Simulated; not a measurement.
# Ni4Si2O8, RPBE: a self-consistent calculation at fixed positions

Program: an electronic-structure code (development build), plane waves with its own PAW datasets. The cell is strained, with displaced atoms. It was generated, and needn't be a real material.

## Input

Lengths are in Å, energies in eV and positions fractional. Keys for the starting density, mixing and convergence are left out.

```yaml
crystal:
  lattice:
    - [-0.003402, 4.102202, 4.10596]
    - [4.097238, 8.1e-05, 4.102477]
    - [4.099547, 4.101028, -0.002228]
  atoms:
    - { symbol: Ni, position: [0.582643, 0.632235, 0.658241] }
    - { symbol: Ni, position: [0.136287, 0.642883, 0.599627] }
    - { symbol: Ni, position: [0.606712, 0.63632, 0.171749] }
    - { symbol: Ni, position: [0.587227, 0.17688, 0.607032] }
    - { symbol: Si, position: [0.987058, 0.014214, 0.010131] }
    - { symbol: Si, position: [0.204097, 0.291836, 0.217414] }
    - { symbol: O, position: [0.390793, 0.371933, 0.38328] }
    - { symbol: O, position: [0.403176, 0.871119, 0.894886] }
    - { symbol: O, position: [0.342688, 0.345834, 0.929082] }
    - { symbol: O, position: [0.865423, 0.339532, 0.907065] }
    - { symbol: O, position: [0.886742, 0.37995, 0.357353] }
    - { symbol: O, position: [0.893658, 0.881584, 0.830417] }
    - { symbol: O, position: [0.378178, 0.875236, 0.389711] }
    - { symbol: O, position: [0.910059, 0.879238, 0.357352] }
kpoints:
  mp_grid: { grid: [4, 4, 4], shift: [0.0, 0.0, 0.0] }
magnetization:
  spin_polarized: false
scf:
  occupations: { method: fermi_dirac, width: 0.0285 }
  lower_state_search: "off"
hamiltonian:
  pseudopotentials: { kind: paw }
  xc: rpbe
basis:
  ecutwfc: 420
```

## Result

- Free energy: -29202.7359 eV per cell, -2085.9097 eV per atom (its zero depends on the PAW datasets)
- Energy extrapolated to zero smearing: -29202.7115 eV per cell
- Valence electrons: 128
- k-points at the start of the run: 36
- Spin: not polarised

Electrons near each atom are the smooth valence density's integral over a sphere (radii in Å: Ni 1.38, Si 1.40, O 0.95). The spheres may overlap, only waves up to 11 Å⁻¹ are summed, and the values aren't ionic charges.

| Atom | Electrons |
|---|---|
| Ni 1 | 17.64 |
| Ni 2 | 18.08 |
| Ni 3 | 18.17 |
| Ni 4 | 18.22 |
| Si 5 | 5.72 |
| Si 6 | 7.13 |
| O 7 | 5.74 |
| O 8 | 5.66 |
| O 9 | 6.04 |
| O 10 | 5.84 |
| O 11 | 5.94 |
| O 12 | 5.64 |
| O 13 | 5.70 |
| O 14 | 5.78 |

Long-wave Fourier components of the smooth valence density, as its integral over the cell times exp(-iG·r), in electrons:

| h k l | d, Å | Re | Im |
|---|---|---|---|
| 1 0 0 | 4.740 | -25.3 | 11.1 |
| 0 0 1 | 4.738 | -22.3 | 14.0 |
| 1 1 1 | 4.735 | -25.3 | -18.9 |
| 0 1 0 | 4.735 | -20.4 | 17.9 |
| 1 1 0 | 4.105 | 8.65 | -0.32 |
| 1 0 1 | 4.102 | 6.32 | -0.17 |
| 0 1 1 | 4.100 | 3.80 | -1.27 |
| 1 0 -1 | 2.903 | 1.84 | 5.45 |
| 2 1 1 | 2.902 | 1.71 | 2.58 |
| 0 1 -1 | 2.901 | 3.03 | -4.06 |
| 1 -1 0 | 2.900 | 2.74 | -0.11 |
| 1 1 2 | 2.899 | 3.44 | 11.3 |
| 1 2 1 | 2.899 | 1.48 | -3.41 |
| 2 1 0 | 2.476 | 18.7 | 22.8 |

This state isn't known to be the ground state.
